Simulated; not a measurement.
# Mo4O12, a composed functional: a self-consistent calculation at fixed positions

Program: an electronic-structure code (development build), plane waves with its own PAW datasets. The cell is strained, with displaced atoms. It was generated, and needn't be a real material.

## Input

Lengths are in Å, energies in eV and positions fractional. Keys for the starting density, mixing and convergence are left out.

```yaml
crystal:
  lattice:
    - [4.029311, -0.037681, 0.00314]
    - [-0.134, 13.939232, 0.118534]
    - [0.002932, 0.031121, 3.616199]
  atoms:
    - { symbol: Mo, position: [0.083409, 0.103839, 0.251568] }
    - { symbol: Mo, position: [0.910482, 0.902322, 0.747385] }
    - { symbol: Mo, position: [0.583382, 0.399458, 0.757978] }
    - { symbol: Mo, position: [0.413021, 0.598832, 0.258183] }
    - { symbol: O, position: [0.071967, 0.247972, 0.24875] }
    - { symbol: O, position: [0.908445, 0.753146, 0.751335] }
    - { symbol: O, position: [0.592236, 0.247773, 0.754935] }
    - { symbol: O, position: [0.421738, 0.750504, 0.248865] }
    - { symbol: O, position: [0.595991, 0.098422, 0.266259] }
    - { symbol: O, position: [0.408759, 0.899781, 0.748965] }
    - { symbol: O, position: [0.101952, 0.401886, 0.750278] }
    - { symbol: O, position: [0.903452, 0.595909, 0.250661] }
    - { symbol: O, position: [0.085542, 0.070375, 0.74633] }
    - { symbol: O, position: [0.914048, 0.934791, 0.244438] }
    - { symbol: O, position: [0.580604, 0.432026, 0.242846] }
    - { symbol: O, position: [0.414322, 0.56862, 0.751013] }
kpoints:
  mp_grid: { grid: [5, 2, 5], shift: [0.0, 0.0, 0.5] }
magnetization:
  spin_polarized: false
scf:
  occupations: { method: fermi_dirac }
  lower_state_search: "off"
hamiltonian:
  pseudopotentials: { kind: paw }
  xc: { exchange: { rpw86: 0.37, pbe: 0.63 }, correlation: lyp }
basis:
  ecutwfc: 420
```

## Result

- Free energy: -26711.6721 eV per cell, -1669.4795 eV per atom (its zero depends on the PAW datasets)
- Energy extrapolated to zero smearing: -26711.5921 eV per cell
- Valence electrons: 128
- k-points at the start of the run: 26
- Spin: not polarised

Electrons near each atom are the smooth valence density's integral over a sphere (radii in Å: Mo 1.40, O 0.95). The spheres may overlap, only waves up to 11 Å⁻¹ are summed, and the values aren't ionic charges.

| Atom | Electrons |
|---|---|
| Mo 1 | 13.14 |
| Mo 2 | 13.07 |
| Mo 3 | 13.09 |
| Mo 4 | 13.09 |
| O 5 | 5.37 |
| O 6 | 5.33 |
| O 7 | 5.32 |
| O 8 | 5.31 |
| O 9 | 5.62 |
| O 10 | 5.61 |
| O 11 | 5.62 |
| O 12 | 5.62 |
| O 13 | 5.85 |
| O 14 | 5.85 |
| O 15 | 5.86 |
| O 16 | 5.86 |

Long-wave Fourier components of the smooth valence density, as the integral over the cell of the density times exp(-iG·r), in electrons:

| h k l | d, Å | Re | Im |
|---|---|---|---|
| 0 1 0 | 13.936 | 0.11 | -0.70 |
| 0 2 0 | 6.968 | 14.2 | -0.43 |
| 0 3 0 | 4.645 | -1.51 | 0.36 |
| 1 0 0 | 4.029 | -0.28 | 0.91 |
| 1 -1 0 | 3.890 | 27.8 | 1.91 |
| 1 1 0 | 3.851 | 27.5 | 0.05 |
| 0 0 1 | 3.616 | -0.22 | 0.02 |
| 1 -2 0 | 3.517 | 13.5 | 0.32 |
| 0 1 1 | 3.515 | -1.01 | -0.07 |
| 0 1 -1 | 3.485 | -0.52 | -0.66 |
| 0 4 0 | 3.484 | -26.3 | 0.57 |
| 1 2 0 | 3.459 | -13.7 | -1.13 |
| 0 2 1 | 3.232 | -34.4 | 1.50 |
| 0 2 -1 | 3.187 | 33.4 | 1.54 |

This state isn't known to be the ground state.
